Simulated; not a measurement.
# Tl2CdGeSe4, r2SCAN: a self-consistent calculation at fixed positions

Program: an electronic-structure code (development build), plane waves with its own PAW datasets. The cell is a slab in vacuum. It was generated, and needn't be a real material.

## Input

Lengths are in Å, energies in eV and positions fractional. Keys for the starting density, mixing and convergence are left out.

```yaml
crystal:
  lattice:
    - [6.756607, 0.0, 0.0]
    - [-1.754775, -6.513073, 0.0]
    - [0.0, 0.0, 17.465177]
  atoms:
    - { symbol: Tl, position: [0.199492, 0.808109, 0.219888] }
    - { symbol: Tl, position: [0.402039, 0.594428, 0.06722] }
    - { symbol: Cd, position: [0.688963, 0.290246, 0.22416] }
    - { symbol: Ge, position: [0.901558, 0.111602, 0.061209] }
    - { symbol: Se, position: [0.287842, 0.08768, 0.048041] }
    - { symbol: Se, position: [0.887547, 0.481646, 0.081209] }
    - { symbol: Se, position: [0.31029, 0.340237, 0.244173] }
    - { symbol: Se, position: [0.742728, 0.91482, 0.185844] }
kpoints:
  mp_grid: { grid: [3, 3, 1], shift: [0.5, 0.0, 0.0] }
magnetization:
  spin_polarized: false
scf:
  occupations: { method: fermi_dirac }
  lower_state_search: "off"
hamiltonian:
  pseudopotentials: { kind: paw }
  xc: r2scan
basis:
  ecutwfc: 500
```

## Result

- Free energy: -57400.6688 eV per cell, -7175.0836 eV per atom (its zero depends on the PAW datasets)
- Energy extrapolated to zero smearing: -57400.5538 eV per cell
- Valence electrons: 124
- k-points at the start of the run: 5
- Spin: not polarised

Electrons near each atom are the smooth valence density's integral over a sphere (radii in Å: Tl 1.40, Cd 1.40, Ge 1.40, Se 1.40). The spheres may overlap, only waves up to 11 Å⁻¹ are summed, and the values aren't ionic charges.

| Atom | Electrons |
|---|---|
| Tl 1 | 11.11 |
| Tl 2 | 11.12 |
| Cd 3 | 18.54 |
| Ge 4 | 12.54 |
| Se 5 | 14.76 |
| Se 6 | 14.88 |
| Se 7 | 14.79 |
| Se 8 | 14.89 |

Long-wave Fourier components of the smooth valence density, as its integral over the cell times exp(-iG·r), in electrons:

| h k l | d, Å | Re | Im |
|---|---|---|---|
| 0 0 1 | 17.465 | 65.6 | -85.0 |
| 0 0 2 | 8.733 | -16.8 | -62.1 |
| 1 0 0 | 6.524 | -0.56 | 3.26 |
| 0 1 0 | 6.513 | 2.54 | -23.4 |
| 1 0 1 | 6.112 | 13.3 | 6.42 |
| 1 0 -1 | 6.112 | 0.32 | -3.11 |
| 0 1 1 | 6.103 | -11.7 | -8.62 |
| 0 1 -1 | 6.103 | 20.6 | -9.43 |
| 0 0 3 | 5.822 | -11.5 | -3.11 |
| 1 -1 0 | 5.359 | -1.98 | -1.63 |
| 1 0 2 | 5.226 | 24.2 | -14.1 |
| 1 0 -2 | 5.226 | 2.00 | -2.03 |
| 0 1 2 | 5.221 | -0.80 | 2.11 |
| 0 1 -2 | 5.221 | 7.40 | 8.14 |

This state isn't known to be the ground state.
